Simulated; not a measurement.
# Tl3AsS2, a composed functional: a self-consistent calculation at fixed positions

Program: an electronic-structure code (development build), plane waves with its own PAW datasets. The cell is a crystal's, with a point defect. It was generated, and needn't be a real material.

## Input

Lengths are in Å, energies in eV and positions fractional. Keys for the starting density, mixing and convergence are left out.

```yaml
crystal:
  lattice:
    - [6.071372, -0.006681, 0.006561]
    - [-1.666676, 5.835445, -0.002759]
    - [-1.651984, -2.194715, 5.406593]
  atoms:
    - { symbol: Tl, position: [0.992838, 0.996598, 0.609841] }
    - { symbol: Tl, position: [0.616988, 0.989093, 9.6e-05] }
    - { symbol: Tl, position: [0.979318, 0.596858, 0.989867] }
    - { symbol: As, position: [0.464111, 0.446469, 0.460642] }
    - { symbol: S, position: [0.414331, 0.41305, 0.062054] }
    - { symbol: S, position: [0.067322, 0.434297, 0.426895] }
kpoints:
  mp_grid: { grid: [4, 4, 4], shift: [0.5, 0.5, 0.5] }
magnetization:
  spin_polarized: false
scf:
  occupations: { method: fermi_dirac }
  lower_state_search: "off"
hamiltonian:
  pseudopotentials: { kind: paw }
  xc: { exchange: r2scan, correlation: pbesol }
basis:
  ecutwfc: 500
```

## Result

- Free energy: -41107.0826 eV per cell, -6851.1804 eV per atom (its zero depends on the PAW datasets)
- Energy extrapolated to zero smearing: -41107.0588 eV per cell
- Valence electrons: 66
- k-points at the start of the run: 32
- Spin: not polarised

Electrons near each atom are the smooth valence density's integral over a sphere (radii in Å: Tl 1.40, As 1.40, S 1.32). The spheres may overlap, only waves up to 11 Å⁻¹ are summed, and the values aren't ionic charges.

| Atom | Electrons |
|---|---|
| Tl 1 | 11.15 |
| Tl 2 | 11.14 |
| Tl 3 | 11.14 |
| As 4 | 13.93 |
| S 5 | 5.27 |
| S 6 | 5.25 |

Long-wave Fourier components of the smooth valence density, as its integral over the cell times exp(-iG·r), in electrons:

| h k l | d, Å | Re | Im |
|---|---|---|---|
| 1 0 0 | 5.411 | 0.48 | 1.50 |
| 0 0 1 | 5.408 | 0.17 | 0.20 |
| 0 1 0 | 5.404 | -8.45 | -1.74 |
| 1 -1 0 | 4.848 | 9.70 | 2.55 |
| 0 1 -1 | 4.841 | 8.99 | -2.27 |
| 1 0 -1 | 4.837 | 2.28 | 0.25 |
| 1 -1 1 | 3.613 | -22.4 | 1.03 |
| 1 -1 -1 | 3.606 | -24.5 | -2.73 |
| 1 1 -1 | 3.602 | -26.5 | 2.10 |
| 1 0 1 | 3.262 | -0.83 | 15.2 |
| 0 1 1 | 3.258 | 2.70 | 16.6 |
| 1 1 0 | 3.258 | 2.02 | 16.8 |
| 2 -1 0 | 2.897 | -10.1 | -11.1 |
| 1 -2 0 | 2.894 | -6.04 | 14.7 |

This state isn't known to be the ground state.
